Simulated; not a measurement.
# SbF6Na, a composed functional: a self-consistent calculation at fixed positions

Program: an electronic-structure code (development build), plane waves with its own PAW datasets. The cell is strained, with displaced atoms. It was generated, and needn't be a real material.

## Input

Lengths are in Å, energies in eV and positions fractional. Keys for the starting density, mixing and convergence are left out.

```yaml
crystal:
  lattice:
    - [0.010767, 4.1647, 3.977628]
    - [4.323464, -0.042143, 4.030537]
    - [4.256072, 4.150218, 0.025249]
  atoms:
    - { symbol: Sb, position: [0.978779, 0.975981, 0.024832] }
    - { symbol: F, position: [0.754063, 0.247511, 0.2611] }
    - { symbol: F, position: [0.234677, 0.805297, 0.197707] }
    - { symbol: F, position: [0.169828, 0.767491, 0.783796] }
    - { symbol: F, position: [0.743982, 0.210389, 0.8329] }
    - { symbol: F, position: [0.226953, 0.236152, 0.743014] }
    - { symbol: F, position: [0.778172, 0.799371, 0.164398] }
    - { symbol: Na, position: [0.469944, 0.505231, 0.511338] }
kpoints:
  mp_grid: { grid: [4, 4, 4], shift: [0.0, 0.0, 0.0] }
magnetization:
  spin_polarized: false
scf:
  occupations: { method: fermi_dirac }
  lower_state_search: "off"
hamiltonian:
  pseudopotentials: { kind: paw }
  xc: { exchange: rpw86, correlation: pbe }
basis:
  ecutwfc: 420
```

## Result

- Free energy: -12919.9516 eV per cell, -1614.9940 eV per atom (its zero depends on the PAW datasets)
- Energy extrapolated to zero smearing: -12919.9516 eV per cell
- Valence electrons: 66
- k-points at the start of the run: 36
- Spin: not polarised

Electrons near each atom are the smooth valence density's integral over a sphere (radii in Å: Sb 1.40, F 0.96, Na 1.40). The spheres may overlap, only waves up to 11 Å⁻¹ are summed, and the values aren't ionic charges.

| Atom | Electrons |
|---|---|
| Sb 1 | 15.61 |
| F 2 | 6.65 |
| F 3 | 6.77 |
| F 4 | 6.74 |
| F 5 | 6.82 |
| F 6 | 6.70 |
| F 7 | 7.11 |
| Na 8 | 8.45 |

Long-wave Fourier components of the smooth valence density, as its integral over the cell times exp(-iG·r), in electrons:

| h k l | d, Å | Re | Im |
|---|---|---|---|
| 0 1 0 | 4.849 | 10.6 | 1.22 |
| 1 1 1 | 4.786 | 5.25 | 0.67 |
| 1 0 0 | 4.766 | 9.34 | 0.80 |
| 0 0 1 | 4.747 | 12.7 | -0.80 |
| 0 1 1 | 4.284 | 30.3 | 1.96 |
| 1 0 1 | 4.178 | 30.9 | 5.57 |
| 1 1 0 | 3.991 | 29.4 | 7.99 |
| 1 -1 0 | 3.011 | 5.75 | -1.79 |
| 1 1 2 | 2.971 | 5.10 | 7.19 |
| 1 2 1 | 2.948 | 4.21 | 0.76 |
| 0 1 -1 | 2.896 | 8.33 | 7.25 |
| 1 0 -1 | 2.893 | 5.34 | 4.94 |
| 2 1 1 | 2.877 | 3.08 | 5.38 |
| 0 2 1 | 2.585 | 2.74 | 2.24 |

This state isn't known to be the ground state.
